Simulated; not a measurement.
# BiBa2Sb2, PBE: a self-consistent calculation at fixed positions

Program: an electronic-structure code (development build), plane waves with its own PAW datasets. The cell is strained, with displaced atoms. It was generated, and needn't be a real material.

## Input

Lengths are in Å, energies in eV and positions fractional. Keys for the starting density, mixing and convergence are left out.

```yaml
crystal:
  lattice:
    - [-2.432686, 3.864341, 5.002362]
    - [4.861394, -0.015953, 0.010458]
    - [2.40715, 3.895016, -5.03857]
  atoms:
    - { symbol: Bi, position: [0.991328, 0.996844, 0.991902] }
    - { symbol: Ba, position: [0.728714, 0.202802, 0.289598] }
    - { symbol: Ba, position: [0.288891, 0.791308, 0.726387] }
    - { symbol: Sb, position: [0.707506, 0.516963, 0.690464] }
    - { symbol: Sb, position: [0.292949, 0.497325, 0.298304] }
kpoints:
  mp_grid: { grid: [3, 4, 3], shift: [0.0, 0.5, 0.5] }
magnetization:
  spin_polarized: false
scf:
  occupations: { method: fermi_dirac }
  lower_state_search: "off"
hamiltonian:
  pseudopotentials: { kind: paw }
  xc: pbe
basis:
  ecutwfc: 420
```

## Result

- Free energy: -37268.8104 eV per cell, -7453.7621 eV per atom (its zero depends on the PAW datasets)
- Energy extrapolated to zero smearing: -37268.7598 eV per cell
- Valence electrons: 65
- k-points at the start of the run: 18
- Spin: not polarised

Electrons near each atom are the smooth valence density's integral over a sphere (radii in Å: Bi 1.40, Ba 1.40, Sb 1.40). The spheres may overlap, only waves up to 11 Å⁻¹ are summed, and the values aren't ionic charges.

| Atom | Electrons |
|---|---|
| Bi 1 | 12.78 |
| Ba 2 | 7.36 |
| Ba 3 | 7.36 |
| Sb 4 | 13.09 |
| Sb 5 | 13.08 |

Long-wave Fourier components of the smooth valence density, as its integral over the cell times exp(-iG·r), in electrons:

| h k l | d, Å | Re | Im |
|---|---|---|---|
| 0 0 1 | 6.170 | 1.05 | 0.47 |
| 1 0 0 | 6.114 | 2.95 | 0.84 |
| 1 0 -1 | 5.026 | 23.9 | -0.79 |
| 0 1 0 | 4.384 | -8.89 | 1.30 |
| 1 -1 -1 | 4.369 | -10.8 | -0.39 |
| 1 -1 0 | 4.132 | 7.05 | 1.48 |
| 0 1 1 | 4.107 | 5.88 | 1.01 |
| 1 0 1 | 3.880 | 2.21 | -0.60 |
| 0 1 -1 | 3.205 | 22.4 | -0.38 |
| 1 -1 -2 | 3.182 | 21.9 | -0.52 |
| 1 1 0 | 3.178 | 18.8 | 0.18 |
| 2 -1 -1 | 3.178 | 20.3 | -0.22 |
| 1 0 -2 | 3.086 | 4.81 | 0.31 |
| 0 0 2 | 3.085 | -12.7 | 0.48 |

This state isn't known to be the ground state.
